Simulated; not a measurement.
# Tl2Br2, a composed functional: a self-consistent calculation at fixed positions

Program: an electronic-structure code (development build), plane waves with its own PAW datasets. The cell is strained, with displaced atoms. It was generated, and needn't be a real material.

## Input

Lengths are in Å, energies in eV and positions fractional. Keys for the starting density, mixing and convergence are left out.

```yaml
crystal:
  lattice:
    - [7.744511, 0.005406, 0.004831]
    - [0.002703, 3.858525, -0.008097]
    - [0.002416, -0.008097, 3.869755]
  atoms:
    - { symbol: Tl, position: [0.02895, 0.034916, 0.900428] }
    - { symbol: Tl, position: [0.468088, 0.054276, 0.052921] }
    - { symbol: Br, position: [0.25477, 0.480763, 0.488279] }
    - { symbol: Br, position: [0.738677, 0.450592, 0.562605] }
kpoints:
  mp_grid: { grid: [3, 5, 5], shift: [0.0, 0.5, 0.5] }
magnetization:
  spin_polarized: false
scf:
  occupations: { method: gaussian, width: 0.0155 }
  lower_state_search: "off"
hamiltonian:
  pseudopotentials: { kind: paw }
  xc: { exchange: r2scan, correlation: pbe }
basis:
  ecutwfc: 500
```

## Result

- Free energy: -28501.7465 eV per cell, -7125.4366 eV per atom (its zero depends on the PAW datasets)
- Energy extrapolated to zero smearing: -28501.7465 eV per cell
- Valence electrons: 40
- k-points at the start of the run: 38
- Spin: not polarised

Electrons near each atom are the smooth valence density's integral over a sphere (radii in Å: Tl 1.40, Br 1.40). The spheres may overlap, only waves up to 11 Å⁻¹ are summed, and the values aren't ionic charges.

| Atom | Electrons |
|---|---|
| Tl 1 | 11.18 |
| Tl 2 | 11.19 |
| Br 3 | 6.18 |
| Br 4 | 6.10 |

Long-wave Fourier components of the smooth valence density, as its integral over the cell times exp(-iG·r), in electrons:

| h k l | d, Å | Re | Im |
|---|---|---|---|
| 1 0 0 | 7.745 | -0.59 | -4.33 |
| 2 0 0 | 3.872 | 7.63 | -0.05 |
| 0 0 1 | 3.870 | 7.15 | 3.53 |
| 0 1 0 | 3.858 | 8.42 | -6.48 |
| 1 0 1 | 3.463 | -2.01 | 4.53 |
| 1 0 -1 | 3.460 | 0.68 | -9.36 |
| 1 1 0 | 3.455 | 0.46 | -1.78 |
| 1 -1 0 | 3.452 | 0.78 | -3.75 |
| 2 0 1 | 2.739 | 17.0 | 1.47 |
| 0 1 -1 | 2.738 | 14.7 | -3.03 |
| 2 0 -1 | 2.736 | 12.5 | -0.15 |
| 2 1 0 | 2.735 | 16.0 | -1.84 |
| 2 -1 0 | 2.731 | 15.5 | 2.44 |
| 0 1 1 | 2.727 | 15.3 | -1.12 |

This state isn't known to be the ground state.
